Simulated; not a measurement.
# BO4, PBE: a self-consistent calculation at fixed positions

Program: an electronic-structure code (development build), plane waves with its own PAW datasets. The system is an isolated atom, molecule or cluster in a periodic box.

## Input

Lengths are in Å, energies in eV and positions fractional. Keys for the starting density, mixing and convergence are left out.

```yaml
crystal:
  lattice:
    - [11.636587, 0.0, 0.0]
    - [0.0, 11.636587, 0.0]
    - [0.0, 0.0, 11.636587]
  atoms:
    - { symbol: B, position: [0.5, 0.5, 0.5] }
    - { symbol: O, position: [0.566685799, 0.566685799, 0.566685799] }
    - { symbol: O, position: [0.566685799, 0.433314201, 0.433314201] }
    - { symbol: O, position: [0.433314201, 0.566685799, 0.433314201] }
    - { symbol: O, position: [0.433314201, 0.433314201, 0.566685799] }
kpoints:
  mp_grid: { grid: [1, 1, 1], shift: [0.0, 0.0, 0.0] }
magnetization:
  spin_polarized: false
scf:
  occupations: { method: fermi_dirac, width: 0.0124 }
  lower_state_search: "off"
hamiltonian:
  pseudopotentials: { kind: paw }
  xc: pbe
total_charge: -1
basis:
  ecutwfc: 420
```

## Result

- Free energy: -2419.5809 eV per cell, -483.9162 eV per atom (its zero depends on the PAW datasets)
- Energy extrapolated to zero smearing: -2419.5572 eV per cell
- Valence electrons: 28
- k-points at the start of the run: 1
- Spin: not polarised

Electrons near each atom are the smooth valence density's integral over a sphere (radii in Å: B 1.15, O 0.95). The spheres may overlap, only waves up to 11 Å⁻¹ are summed, and the values aren't ionic charges.

| Atom | Electrons |
|---|---|
| B 1 | 7.13 |
| O 2 | 5.58 |
| O 3 | 5.58 |
| O 4 | 5.58 |
| O 5 | 5.58 |

Long-wave Fourier components of the smooth valence density, as its integral over the cell times exp(-iG·r), in electrons:

| h k l | d, Å | Re | Im |
|---|---|---|---|
| 0 0 1 | 11.637 | -25.0 | 0.00 |
| 0 1 0 | 11.637 | -25.0 | 0.00 |
| 1 0 0 | 11.637 | -25.0 | 0.00 |
| 0 1 1 | 8.228 | 22.3 | 0.00 |
| 0 1 -1 | 8.228 | 22.3 | 0.00 |
| 1 0 1 | 8.228 | 22.3 | 0.00 |
| 1 0 -1 | 8.228 | 22.3 | 0.00 |
| 1 1 0 | 8.228 | 22.3 | 0.00 |
| 1 -1 0 | 8.228 | 22.3 | 0.00 |
| 1 1 1 | 6.718 | -20.0 | -1.63 |
| 1 1 -1 | 6.718 | -20.0 | 1.63 |
| 1 -1 1 | 6.718 | -20.0 | 1.63 |
| 1 -1 -1 | 6.718 | -20.0 | -1.63 |
| 0 0 2 | 5.818 | 17.2 | 0.00 |

This state isn't known to be the ground state.
